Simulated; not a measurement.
# Ag2Fe2Sn4, PBE: a self-consistent calculation at fixed positions

Program: an electronic-structure code (development build), plane waves with its own PAW datasets. The cell is a known structure type with other elements put in, at an estimated volume. It was generated, and needn't be a real material.

## Input

Lengths are in Å, energies in eV and positions fractional. Keys for the starting density, mixing and convergence are left out.

```yaml
crystal:
  lattice:
    - [0.0, 5.594327, 0.0]
    - [5.594327, 0.0, 0.0]
    - [2.797163, 2.797163, -5.498241]
  atoms:
    - { symbol: Ag, position: [0.0, 0.0, 0.0] }
    - { symbol: Ag, position: [0.75, 0.25, 0.5] }
    - { symbol: Fe, position: [0.5, 0.5, 0.0] }
    - { symbol: Fe, position: [0.25, 0.75, 0.5] }
    - { symbol: Sn, position: [0.375, 0.395, 0.75] }
    - { symbol: Sn, position: [0.605, 0.125, 0.25] }
    - { symbol: Sn, position: [0.875, 0.855, 0.75] }
    - { symbol: Sn, position: [0.145, 0.625, 0.25] }
kpoints:
  mp_grid: { grid: [4, 4, 4], shift: [0.0, 0.0, 0.0] }
magnetization:
  spin_polarized: false
scf:
  occupations: { method: fermi_dirac }
  lower_state_search: "off"
hamiltonian:
  pseudopotentials: { kind: paw }
  xc: pbe
basis:
  ecutwfc: 420
```

## Result

- Free energy: -48230.3365 eV per cell, -6028.7921 eV per atom (its zero depends on the PAW datasets)
- Energy extrapolated to zero smearing: -48230.2254 eV per cell
- Valence electrons: 126
- k-points at the start of the run: 13
- Spin: not polarised

Electrons near each atom are the smooth valence density's integral over a sphere (radii in Å: Ag 1.40, Fe 1.40, Sn 1.40). The spheres may overlap, only waves up to 11 Å⁻¹ are summed, and the values aren't ionic charges.

| Atom | Electrons |
|---|---|
| Ag 1 | 18.47 |
| Ag 2 | 18.47 |
| Fe 3 | 16.14 |
| Fe 4 | 16.14 |
| Sn 5 | 12.65 |
| Sn 6 | 12.65 |
| Sn 7 | 12.65 |
| Sn 8 | 12.65 |

Long-wave Fourier components of the smooth valence density, as its integral over the cell times exp(-iG·r), in electrons:

| h k l | d, Å | Re | Im |
|---|---|---|---|
| 0 1 0 | 4.986 | 0.08 | -0.08 |
| 0 1 1 | 4.986 | 0.08 | 0.08 |
| 1 0 0 | 4.986 | 0.08 | 0.08 |
| 1 0 1 | 4.986 | 0.08 | -0.08 |
| 1 -1 1 | 3.211 | 50.2 | 34.1 |
| 1 -1 -1 | 3.211 | 50.2 | -34.1 |
| 1 1 0 | 3.211 | 50.2 | 34.1 |
| 1 1 2 | 3.211 | 50.2 | -34.1 |
| 0 1 2 | 3.066 | 2.58 | -2.58 |
| 0 1 -1 | 3.066 | 2.58 | 2.58 |
| 1 0 2 | 3.066 | 2.58 | 2.58 |
| 1 0 -1 | 3.066 | 2.58 | -2.58 |
| 0 2 1 | 2.797 | 15.8 | 0.00 |
| 2 0 1 | 2.797 | 15.8 | 0.00 |

This state isn't known to be the ground state.
